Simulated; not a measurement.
# Zn2P2Ca, a composed functional: a self-consistent calculation at fixed positions

Program: an electronic-structure code (development build), plane waves with its own PAW datasets. The cell matches entry 7221217 of the Crystallography Open Database, at 1.019 times its volume per atom.

## Input

Lengths are in Å, energies in eV and positions fractional. Keys for the starting density, mixing and convergence are left out.

```yaml
crystal:
  lattice:
    - [4.06299707, 0.0, 0.0]
    - [-2.03149853, 3.51865809, 0.0]
    - [0.0, 0.0, 6.87831797]
  atoms:
    - { symbol: Zn, position: [0.3333, 0.6667, 0.6318] }
    - { symbol: Zn, position: [0.6667, 0.3333, 0.3682] }
    - { symbol: P, position: [0.3333, 0.6667, 0.2606] }
    - { symbol: P, position: [0.6667, 0.3333, 0.7394] }
    - { symbol: Ca, position: [0.0, 0.0, 0.0] }
kpoints:
  mp_grid: { grid: [3, 3, 2], shift: [0, 0, 0] }
magnetization:
  spin_polarized: false
scf:
  occupations: { method: fermi_dirac, width: 0.0265 }
hamiltonian:
  pseudopotentials: { kind: paw }
  xc: { preset: r2scan0, exx: 0.323 }
basis:
  ecutwfc: 500
```

## Result

The hybrid ran on the mesh above. Its free energy and density were then corrected to a 5×5×3 mesh, by adding the change that an r2SCAN run showed between the two meshes.

- Free energy: -9991.1943 eV per cell, -1998.2389 eV per atom (its zero depends on the PAW datasets)
- Valence electrons: 44
- k-points at the start of the run: 8
- Spin: not polarised

Electrons near each atom are the smooth valence density's integral over a sphere (radii in Å: Zn 1.40, P 1.39, Ca 1.40). The spheres may overlap, only waves up to 11 Å⁻¹ are summed, and the values aren't ionic charges.

| Atom | Electrons |
|---|---|
| Zn 1 | 11.30 |
| Zn 2 | 11.30 |
| P 3 | 4.69 |
| P 4 | 4.69 |
| Ca 5 | 8.40 |

Long-wave Fourier components of the smooth valence density, as its integral over the cell times exp(-iG·r), in electrons:

| h k l | d, Å | Re | Im |
|---|---|---|---|
| 0 0 1 | 6.878 | -6.87 | 0.00 |
| 1 -1 0 | 3.519 | -5.35 | 0.00 |
| 0 1 0 | 3.519 | -5.34 | 0.00 |
| 1 0 0 | 3.519 | -5.34 | 0.00 |
| 0 0 2 | 3.439 | -0.13 | 0.00 |
| 1 -1 1 | 3.133 | 4.19 | 0.00 |
| 1 -1 -1 | 3.133 | 19.3 | 0.00 |
| 0 1 1 | 3.133 | 4.18 | 0.00 |
| 0 1 -1 | 3.133 | 19.3 | 0.00 |
| 1 0 1 | 3.133 | 19.3 | 0.00 |
| 1 0 -1 | 3.133 | 4.18 | 0.00 |
| 1 -1 2 | 2.459 | 19.1 | 0.00 |
| 1 -1 -2 | 2.459 | -6.46 | 0.00 |
| 0 1 2 | 2.459 | 19.1 | 0.00 |

This state isn't known to be the ground state.
